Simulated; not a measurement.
# Cd2Ta2F6, PBEsol: a self-consistent calculation at fixed positions

Program: an electronic-structure code (development build), plane waves with its own PAW datasets. The cell is a known structure type with other elements put in, then strained and with its atoms displaced. It was generated, and needn't be a real material.

## Input

Lengths are in Å, energies in eV and positions fractional. Keys for the starting density, mixing and convergence are left out.

```yaml
crystal:
  lattice:
    - [2.54755, -1.797465, -4.780244]
    - [0.036594, 2.947416, -4.727591]
    - [3.840655, 1.904765, 4.803815]
  atoms:
    - { symbol: Cd, position: [0.353711, 0.330618, 0.023214] }
    - { symbol: Cd, position: [0.668253, 0.655478, 0.973696] }
    - { symbol: Ta, position: [0.151113, 0.145873, 0.454552] }
    - { symbol: Ta, position: [0.854594, 0.852919, 0.533189] }
    - { symbol: F, position: [0.520285, 0.957642, 0.747107] }
    - { symbol: F, position: [0.249541, 0.538836, 0.768414] }
    - { symbol: F, position: [0.966767, 0.271919, 0.779334] }
    - { symbol: F, position: [0.440878, 0.044716, 0.236755] }
    - { symbol: F, position: [0.732094, 0.462426, 0.235949] }
    - { symbol: F, position: [0.030835, 0.759368, 0.257341] }
kpoints:
  mp_grid: { grid: [4, 4, 4], shift: [0.5, 0.0, 0.5] }
magnetization:
  spin_polarized: false
scf:
  occupations: { method: cold, width: 0.0202 }
  lower_state_search: "off"
hamiltonian:
  pseudopotentials: { kind: paw }
  xc: pbesol
basis:
  ecutwfc: 420
```

## Result

- Free energy: -40777.4261 eV per cell, -4077.7426 eV per atom (its zero depends on the PAW datasets)
- Energy extrapolated to zero smearing: -40777.4261 eV per cell
- Valence electrons: 108
- k-points at the start of the run: 32
- Spin: not polarised

Electrons near each atom are the smooth valence density's integral over a sphere (radii in Å: Cd 1.40, Ta 1.40, F 0.96). The spheres may overlap, only waves up to 11 Å⁻¹ are summed, and the values aren't ionic charges.

| Atom | Electrons |
|---|---|
| Cd 1 | 18.94 |
| Cd 2 | 18.90 |
| Ta 3 | 10.98 |
| Ta 4 | 10.99 |
| F 5 | 6.72 |
| F 6 | 6.70 |
| F 7 | 6.72 |
| F 8 | 6.70 |
| F 9 | 6.69 |
| F 10 | 6.73 |

Long-wave Fourier components of the smooth valence density, as its integral over the cell times exp(-iG·r), in electrons:

| h k l | d, Å | Re | Im |
|---|---|---|---|
| 0 0 1 | 5.476 | 17.1 | -0.53 |
| 1 1 -1 | 4.765 | -9.71 | 0.61 |
| 1 0 0 | 4.611 | -7.52 | -0.36 |
| 0 1 0 | 4.446 | -6.64 | -0.71 |
| 1 1 0 | 4.217 | -25.2 | -0.98 |
| 0 1 -1 | 4.112 | -25.8 | -0.58 |
| 1 0 -1 | 4.095 | -26.0 | 1.11 |
| 1 1 -2 | 3.186 | -21.9 | 1.38 |
| 1 0 1 | 3.144 | -22.9 | 0.98 |
| 0 1 1 | 3.032 | -23.5 | -3.68 |
| 2 1 -1 | 2.851 | 23.9 | -4.59 |
| 1 2 -1 | 2.778 | 22.4 | -0.98 |
| 0 0 2 | 2.738 | 4.58 | 2.84 |
| 0 1 -2 | 2.728 | -4.38 | 0.92 |

This state isn't known to be the ground state.
